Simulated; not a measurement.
# Ga2Pt2Mn2, PBE: a self-consistent calculation at fixed positions

Program: an electronic-structure code (development build), plane waves with its own PAW datasets. The cell matches entry 1523336 of the Crystallography Open Database, at 1.028 times its volume per atom.

## Input

Lengths are in Å, energies in eV and positions fractional. Keys for the starting density, mixing and convergence are left out.

```yaml
crystal:
  lattice:
    - [4.367512, 0.0, 0.0]
    - [-2.183756, 3.782378, 0.0]
    - [0.0, 0.0, 5.626906]
  atoms:
    - { symbol: Ga, position: [0.3333, 0.6667, 0.75] }
    - { symbol: Ga, position: [0.6666, 0.3333, 0.25] }
    - { symbol: Pt, position: [0.3333, 0.6667, 0.25] }
    - { symbol: Pt, position: [0.6666, 0.3333, 0.75] }
    - { symbol: Mn, position: [0.0, 0.0, 0.0] }
    - { symbol: Mn, position: [0.0, 0.0, 0.5] }
kpoints:
  mp_grid: { grid: [5, 5, 3], shift: [0.0, 0.0, 0.0] }
magnetization:
  spin_polarized: false
scf:
  occupations: { method: fermi_dirac }
  lower_state_search: "off"
hamiltonian:
  pseudopotentials: { kind: paw }
  xc: pbe
basis:
  ecutwfc: 420
```

## Result

- Free energy: -40409.8588 eV per cell, -6734.9765 eV per atom (its zero depends on the PAW datasets)
- Energy extrapolated to zero smearing: -40409.6335 eV per cell
- Valence electrons: 92
- k-points at the start of the run: 18
- Spin: not polarised

Electrons near each atom are the smooth valence density's integral over a sphere (radii in Å: Ga 1.40, Pt 1.40, Mn 1.40). The spheres may overlap, only waves up to 11 Å⁻¹ are summed, and the values aren't ionic charges.

| Atom | Electrons |
|---|---|
| Ga 1 | 12.32 |
| Ga 2 | 12.32 |
| Pt 3 | 17.01 |
| Pt 4 | 17.01 |
| Mn 5 | 14.18 |
| Mn 6 | 14.18 |

Long-wave Fourier components of the smooth valence density, as its integral over the cell times exp(-iG·r), in electrons:

| h k l | d, Å | Re | Im |
|---|---|---|---|
| 0 1 0 | 3.782 | 0.38 | 0.00 |
| 1 0 0 | 3.782 | 0.37 | -0.01 |
| 1 -1 0 | 3.782 | 0.37 | -0.01 |
| 0 1 1 | 3.139 | 3.49 | 0.00 |
| 0 1 -1 | 3.139 | -3.49 | 0.00 |
| 1 0 1 | 3.139 | -3.48 | 0.00 |
| 1 0 -1 | 3.139 | 3.48 | 0.00 |
| 1 -1 1 | 3.139 | 3.48 | 0.00 |
| 1 -1 -1 | 3.139 | -3.48 | 0.00 |
| 0 0 2 | 2.813 | -18.0 | 0.00 |
| 0 1 2 | 2.257 | 32.0 | 0.00 |
| 0 1 -2 | 2.257 | 32.0 | 0.00 |
| 1 0 2 | 2.257 | 32.0 | 0.00 |
| 1 0 -2 | 2.257 | 32.0 | 0.00 |

This state isn't known to be the ground state.
